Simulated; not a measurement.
# Zr4P8, PBE: a self-consistent calculation at fixed positions

Program: an electronic-structure code (development build), plane waves with its own PAW datasets. The cell matches entry 8104001 of the Crystallography Open Database, at 1.013 times its volume per atom.

## Input

Lengths are in Å, energies in eV and positions fractional. Keys for the starting density, mixing and convergence are left out.

```yaml
crystal:
  lattice:
    - [6.533837, 0.0, 0.0]
    - [0.0, 3.532491, 0.0]
    - [0.0, 0.0, 8.795821]
  atoms:
    - { symbol: Zr, position: [0.28038, 0.25, 0.16277] }
    - { symbol: Zr, position: [0.21962, 0.75, 0.66277] }
    - { symbol: Zr, position: [0.78038, 0.25, 0.33723] }
    - { symbol: Zr, position: [0.71962, 0.75, 0.83723] }
    - { symbol: P, position: [0.9049, 0.25, 0.6446] }
    - { symbol: P, position: [0.5951, 0.75, 0.1446] }
    - { symbol: P, position: [0.4049, 0.25, 0.8554] }
    - { symbol: P, position: [0.0951, 0.75, 0.3554] }
    - { symbol: P, position: [0.8908, 0.25, 0.0396] }
    - { symbol: P, position: [0.6092, 0.75, 0.5396] }
    - { symbol: P, position: [0.3908, 0.25, 0.4604] }
    - { symbol: P, position: [0.1092, 0.75, 0.9604] }
kpoints:
  mp_grid: { grid: [3, 5, 2], shift: [0.0, 0.0, 0.0] }
magnetization:
  spin_polarized: false
scf:
  occupations: { method: fermi_dirac }
  lower_state_search: "off"
hamiltonian:
  pseudopotentials: { kind: paw }
  xc: pbe
basis:
  ecutwfc: 420
```

## Result

- Free energy: -22792.9348 eV per cell, -1899.4112 eV per atom (its zero depends on the PAW datasets)
- Energy extrapolated to zero smearing: -22792.9032 eV per cell
- Valence electrons: 88
- k-points at the start of the run: 12
- Spin: not polarised

Electrons near each atom are the smooth valence density's integral over a sphere (radii in Å: Zr 1.40, P 1.39). The spheres may overlap, only waves up to 11 Å⁻¹ are summed, and the values aren't ionic charges.

| Atom | Electrons |
|---|---|
| Zr 1 | 10.12 |
| Zr 2 | 10.12 |
| Zr 3 | 10.12 |
| Zr 4 | 10.12 |
| P 5 | 4.62 |
| P 6 | 4.62 |
| P 7 | 4.62 |
| P 8 | 4.62 |
| P 9 | 4.74 |
| P 10 | 4.74 |
| P 11 | 4.74 |
| P 12 | 4.74 |

Long-wave Fourier components of the smooth valence density, as its integral over the cell times exp(-iG·r), in electrons:

| h k l | d, Å | Re | Im |
|---|---|---|---|
| 1 0 1 | 5.245 | -0.37 | 0.00 |
| 1 0 -1 | 5.245 | -0.37 | 0.00 |
| 0 0 2 | 4.398 | -7.56 | 0.00 |
| 1 0 2 | 3.648 | -16.7 | 0.00 |
| 1 0 -2 | 3.648 | 16.7 | 0.00 |
| 0 1 1 | 3.278 | -17.5 | 0.00 |
| 0 1 -1 | 3.278 | 17.5 | 0.00 |
| 2 0 0 | 3.267 | -19.3 | 0.00 |
| 2 0 1 | 3.062 | 3.89 | 0.00 |
| 2 0 -1 | 3.062 | -3.89 | 0.00 |
| 1 1 1 | 2.930 | -9.91 | 0.00 |
| 1 1 -1 | 2.930 | -9.91 | 0.00 |
| 1 -1 1 | 2.930 | 9.91 | 0.00 |
| 1 -1 -1 | 2.930 | 9.91 | 0.00 |

This state isn't known to be the ground state.
